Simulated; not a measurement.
# Pd4Sm2, PBE +U: a self-consistent calculation at fixed positions

Program: an electronic-structure code (development build), plane waves with its own PAW datasets. The cell is a known structure type with other elements put in, then strained and with its atoms displaced. It was generated, and needn't be a real material.

## Input

Lengths are in Å, energies in eV and positions fractional. Keys for the starting density, mixing and convergence are left out.

```yaml
crystal:
  lattice:
    - [0.043786, 3.757547, 3.764172]
    - [3.666829, 0.005499, 3.80246]
    - [3.62044, 3.749445, 0.051888]
  atoms:
    - { symbol: Pd, position: [0.61771, 0.628444, 0.62245], spin: 1.0 }
    - { symbol: Pd, position: [0.115061, 0.629767, 0.62872], spin: 1.0 }
    - { symbol: Pd, position: [0.627426, 0.631513, 0.122957], spin: 1.0 }
    - { symbol: Pd, position: [0.627819, 0.119068, 0.627719], spin: 1.0 }
    - { symbol: Sm, position: [0.990365, 0.99807, 0.013958], spin: 5.0 }
    - { symbol: Sm, position: [0.248179, 0.24442, 0.248413], spin: 5.0 }
kpoints:
  mp_grid: { grid: [4, 4, 4], shift: [0.5, 0.0, 0.5] }
magnetization:
  spin_polarized: true
scf:
  occupations: { method: cold, width: 0.0289 }
hamiltonian:
  pseudopotentials: { kind: paw }
  xc: pbe
  hubbard:
    projectors: all-electron-ortho-atomic
    sites: [{ species: Sm, l: f, u_eff: 5.52 }]
basis:
  ecutwfc: 420
```

## Result

- Free energy: -44382.0211 eV per cell, -7397.0035 eV per atom (its zero depends on the PAW datasets)
- Energy extrapolated to zero smearing: -44382.0210 eV per cell
- Valence electrons: 104
- k-points at the start of the run: 32
- Spin: collinear
- Total spin moment of the cell: about 12.2 μB

Electrons near each atom are the smooth valence density's integral over a sphere (radii in Å: Pd 1.40, Sm 1.40). The spheres may overlap, only waves up to 11 Å⁻¹ are summed, and the values aren't ionic charges. The spin moments are the program's own, from other spheres that don't overlap.

| Atom | Electrons | Spin moment, μB |
|---|---|---|
| Pd 1 | 17.61 | -0.04 |
| Pd 2 | 17.64 | -0.04 |
| Pd 3 | 17.64 | -0.04 |
| Pd 4 | 17.62 | -0.04 |
| Sm 5 | 14.03 | 5.85 |
| Sm 6 | 14.03 | 5.87 |

Long-wave Fourier components of the smooth valence density, as its integral over the cell times exp(-iG·r), in electrons:

| h k l | d, Å | Re | Im |
|---|---|---|---|
| 1 1 1 | 4.321 | -10.3 | -8.33 |
| 0 1 0 | 4.313 | -7.13 | 10.3 |
| 1 0 0 | 4.253 | -8.24 | 10.0 |
| 0 0 1 | 4.240 | -8.39 | 8.21 |
| 1 1 0 | 3.756 | -1.15 | 0.29 |
| 1 0 1 | 3.751 | -0.13 | -0.49 |
| 0 1 1 | 3.621 | -0.69 | -1.24 |
| 2 1 1 | 2.659 | 15.6 | -1.55 |
| 0 1 -1 | 2.649 | 15.5 | 0.49 |
| 1 2 1 | 2.639 | 15.4 | -1.02 |
| 1 -1 0 | 2.606 | 15.2 | 0.76 |
| 1 1 2 | 2.604 | 15.1 | -0.83 |
| 1 0 -1 | 2.576 | 14.9 | 0.82 |
| 2 2 1 | 2.275 | 21.0 | -17.1 |

This state isn't known to be the ground state. An open f shell has many self-consistent states, and a run often ends in a higher one.
